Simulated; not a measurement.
# Re2Cl2, PBEsol: a self-consistent calculation at fixed positions

Program: an electronic-structure code (development build), plane waves with its own PAW datasets. The cell is a known structure type with other elements put in, at an estimated volume. It was generated, and needn't be a real material.

## Input

Lengths are in Å, energies in eV and positions fractional. Keys for the starting density, mixing and convergence are left out.

```yaml
crystal:
  lattice:
    - [-2.72282433, 2.89604592, 0.0]
    - [5.44564865, 0.0, 6.18183891]
    - [2.72282433, 2.89604592, 0.0]
  atoms:
    - { symbol: Re, position: [0.0, 0.0, 0.0], spin: 2, spin_axis: [0.29905, 0.95424, 0.0] }
    - { symbol: Re, position: [0.0, 0.5, 0.0], spin: 2, spin_axis: [-0.94252, -0.33416, 0.0] }
    - { symbol: Cl, position: [0.5, 0.0, 0.5] }
    - { symbol: Cl, position: [0.5, 0.5, 0.5] }
kpoints:
  mp_grid: { grid: [5, 3, 5], shift: [0.0, 0.5, 0.0] }
magnetization:
  noncollinear: true
  spin_orbit: false
scf:
  occupations: { method: fermi_dirac }
hamiltonian:
  pseudopotentials: { kind: paw }
  xc: pbesol
basis:
  ecutwfc: 420
```

## Result

- Free energy: -23585.5523 eV per cell, -5896.3881 eV per atom (its zero depends on the PAW datasets)
- Energy extrapolated to zero smearing: -23585.4880 eV per cell
- Valence electrons: 44
- k-points at the start of the run: 24
- Spin: spinor wavefunctions
- Total spin moment of the cell: about (-6.2, 6.0, 0.0) μB

Electrons near each atom are the smooth valence density's integral over a sphere (radii in Å: Re 1.40, Cl 1.28). The spheres may overlap, only waves up to 11 Å⁻¹ are summed, and the values aren't ionic charges. The spin moments are the program's own, under a smooth weight round each atom that overlaps its neighbours', so an atom can show some of a neighbour's spin and they needn't add up to the total.

| Atom | Electrons | Spin moment (x, y, z), μB |
|---|---|---|
| Re 1 | 13.04 | -1.95, 1.87, 0.00 |
| Re 2 | 13.04 | -1.94, 1.87, 0.00 |
| Cl 3 | 6.14 | -0.16, 0.15, 0.00 |
| Cl 4 | 6.14 | -0.16, 0.15, 0.00 |

Long-wave Fourier components of the smooth valence density, as its integral over the cell times exp(-iG·r), in electrons:

| h k l | d, Å | Re | Im |
|---|---|---|---|
| 0 2 1 | 3.339 | 10.3 | 0.00 |
| 1 -2 0 | 3.339 | 10.3 | 0.00 |
| 0 0 1 | 3.339 | 10.3 | 0.00 |
| 1 0 0 | 3.339 | 10.3 | 0.00 |
| 0 2 0 | 3.091 | 23.9 | 0.00 |
| 1 0 1 | 2.896 | 22.3 | 0.00 |
| 1 -2 -1 | 2.723 | 20.6 | 0.00 |
| 1 2 1 | 2.113 | 13.6 | 0.00 |
| 1 -2 1 | 2.113 | 13.6 | 0.00 |
| 1 -4 -1 | 2.043 | 12.6 | 0.00 |
| 1 0 -1 | 2.043 | 12.7 | 0.00 |
| 0 2 2 | 1.984 | 11.9 | 0.00 |
| 2 -2 0 | 1.984 | 11.9 | 0.00 |
| 1 -4 0 | 1.829 | 5.92 | 0.00 |

This state isn't known to be the ground state.
